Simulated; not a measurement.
# Ru4Sb4Se4S, a composed functional: a self-consistent calculation at fixed positions

Program: an electronic-structure code (development build), plane waves with its own PAW datasets. The cell is a crystal's, with a point defect. It was generated, and needn't be a real material.

## Input

Lengths are in Å, energies in eV and positions fractional. Keys for the starting density, mixing and convergence are left out.

```yaml
crystal:
  lattice:
    - [6.595396, 0.003103, -0.059094]
    - [0.003103, 6.714144, 0.020929]
    - [-0.059094, 0.020929, 6.66861]
  atoms:
    - { symbol: Ru, position: [0.934746, 0.976936, 0.989944] }
    - { symbol: Ru, position: [0.517621, 0.032646, 0.493947] }
    - { symbol: Ru, position: [0.520625, 0.500088, 0.026439] }
    - { symbol: Ru, position: [0.996557, 0.511109, 0.486213] }
    - { symbol: Sb, position: [0.607273, 0.631102, 0.635418] }
    - { symbol: Sb, position: [0.867323, 0.352974, 0.16142] }
    - { symbol: Sb, position: [0.155545, 0.873283, 0.391231] }
    - { symbol: Sb, position: [0.388668, 0.110145, 0.893858] }
    - { symbol: Se, position: [0.383652, 0.398066, 0.350336] }
    - { symbol: Se, position: [0.12922, 0.61846, 0.876828] }
    - { symbol: Se, position: [0.870553, 0.106952, 0.604896] }
    - { symbol: Se, position: [0.640638, 0.869574, 0.10384] }
    - { symbol: S, position: [0.462017, 0.683889, 0.30142] }
kpoints:
  mp_grid: { grid: [3, 3, 3], shift: [0.5, 0.5, 0.5] }
magnetization:
  spin_polarized: false
scf:
  occupations: { method: fermi_dirac, width: 0.1045 }
  lower_state_search: "off"
hamiltonian:
  pseudopotentials: { kind: paw }
  xc: { exchange: r2scan, correlation: pbe }
basis:
  ecutwfc: 500
```

## Result

- Free energy: -72365.9394 eV per cell, -5566.6107 eV per atom (its zero depends on the PAW datasets)
- Energy extrapolated to zero smearing: -72365.7792 eV per cell
- Valence electrons: 194
- k-points at the start of the run: 14
- Spin: not polarised

Electrons near each atom are the smooth valence density's integral over a sphere (radii in Å: Ru 1.40, Sb 1.40, Se 1.40, S 1.32). The spheres may overlap, only waves up to 11 Å⁻¹ are summed, and the values aren't ionic charges.

| Atom | Electrons |
|---|---|
| Ru 1 | 15.01 |
| Ru 2 | 14.98 |
| Ru 3 | 15.27 |
| Ru 4 | 14.89 |
| Sb 5 | 13.02 |
| Sb 6 | 13.06 |
| Sb 7 | 13.08 |
| Sb 8 | 12.93 |
| Se 9 | 15.47 |
| Se 10 | 14.86 |
| Se 11 | 15.00 |
| Se 12 | 15.52 |
| S 13 | 6.25 |

Long-wave Fourier components of the smooth valence density, as its integral over the cell times exp(-iG·r), in electrons:

| h k l | d, Å | Re | Im |
|---|---|---|---|
| 0 1 0 | 6.714 | -1.04 | 7.61 |
| 0 0 1 | 6.668 | -1.44 | -10.8 |
| 1 0 0 | 6.595 | -9.72 | 8.37 |
| 0 1 1 | 4.746 | -1.59 | 13.3 |
| 1 0 -1 | 4.731 | -2.45 | -2.60 |
| 0 1 -1 | 4.716 | 3.79 | -3.31 |
| 1 1 0 | 4.707 | 6.34 | 10.4 |
| 1 -1 0 | 4.702 | -1.55 | 11.9 |
| 1 0 1 | 4.647 | -3.61 | 13.5 |
| 1 -1 -1 | 3.874 | 15.2 | 4.52 |
| 1 1 -1 | 3.861 | 11.1 | 8.35 |
| 1 1 1 | 3.830 | 1.76 | 2.19 |
| 1 -1 1 | 3.812 | 19.7 | -0.69 |
| 0 2 0 | 3.357 | 43.3 | -5.35 |

This state isn't known to be the ground state.
